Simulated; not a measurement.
# FeO3Ba, a composed functional: a self-consistent calculation at fixed positions

Program: an electronic-structure code (development build), plane waves with its own PAW datasets. The cell is strained, with displaced atoms. It was generated, and needn't be a real material.

## Input

Lengths are in Å, energies in eV and positions fractional. Keys for the starting density, mixing and convergence are left out.

```yaml
crystal:
  lattice:
    - [4.225882, -0.109318, 0.009125]
    - [-0.109318, 4.003568, -0.056355]
    - [0.009125, -0.056355, 4.027745]
  atoms:
    - { symbol: Fe, position: [0.465964, 0.470643, 0.528441], spin: 4.0 }
    - { symbol: O, position: [0.498606, 0.520102, 0.019935], spin: 0.0 }
    - { symbol: O, position: [0.997749, 0.517768, 0.463736], spin: 0.0 }
    - { symbol: O, position: [0.502863, 0.001511, 0.521612], spin: 0.0 }
    - { symbol: Ba, position: [0.966535, 0.027248, 0.995425], spin: 0.0 }
kpoints:
  mp_grid: { grid: [3, 3, 3], shift: [0, 0, 0] }
magnetization:
  spin_polarized: true
scf:
  occupations: { method: fermi_dirac }
hamiltonian:
  pseudopotentials: { kind: paw }
  xc:
    exchange: pbe
    correlation: pbe
    exx: { coeff: 0.252, omega: 0.181 }
basis:
  ecutwfc: 420
```

## Result

The hybrid ran on the mesh above. Its free energy and density were then corrected to a 4×5×5 mesh, by adding the change that a PBE run showed between the two meshes.

- Free energy: -12136.6441 eV per cell, -2427.3288 eV per atom (its zero depends on the PAW datasets)
- Valence electrons: 44
- k-points at the start of the run: 14
- Spin: collinear
- Total spin moment of the cell: about 4.0 μB

Electrons near each atom are the smooth valence density's integral over a sphere (radii in Å: Fe 1.40, O 0.95, Ba 1.40). The spheres may overlap, only waves up to 11 Å⁻¹ are summed, and the values aren't ionic charges. The spin moments are the program's own, from other spheres that don't overlap.

| Atom | Electrons | Spin moment, μB |
|---|---|---|
| Fe 1 | 15.62 | 3.61 |
| O 2 | 5.63 | 0.00 |
| O 3 | 5.60 | -0.04 |
| O 4 | 5.64 | 0.05 |
| Ba 5 | 7.39 | 0.00 |

Long-wave Fourier components of the smooth valence density, as the integral over the cell of the density times exp(-iG·r), in electrons:

| h k l | d, Å | Re | Im |
|---|---|---|---|
| 1 0 0 | 4.221 | -12.4 | -1.46 |
| 0 0 1 | 4.027 | -12.2 | 1.29 |
| 0 1 0 | 3.998 | -12.3 | -2.05 |
| 1 -1 0 | 2.983 | 9.64 | 1.66 |
| 1 0 1 | 2.918 | 9.70 | -0.06 |
| 1 0 -1 | 2.909 | 8.90 | 5.65 |
| 0 1 -1 | 2.878 | 8.58 | 1.24 |
| 1 1 0 | 2.829 | 8.56 | 4.36 |
| 0 1 1 | 2.798 | 9.43 | 1.85 |
| 1 -1 1 | 2.424 | 3.43 | 3.10 |
| 1 -1 -1 | 2.371 | 3.42 | -0.27 |
| 1 1 -1 | 2.334 | 4.65 | -5.94 |
| 1 1 1 | 2.296 | 3.18 | -2.92 |
| 2 0 0 | 2.111 | 18.8 | 4.15 |

This state isn't known to be the ground state. The atoms' spin moments are those before the correction to the finer mesh. A hybrid can settle in a wrong state on a partly filled d or f shell, so these values are doubtful.
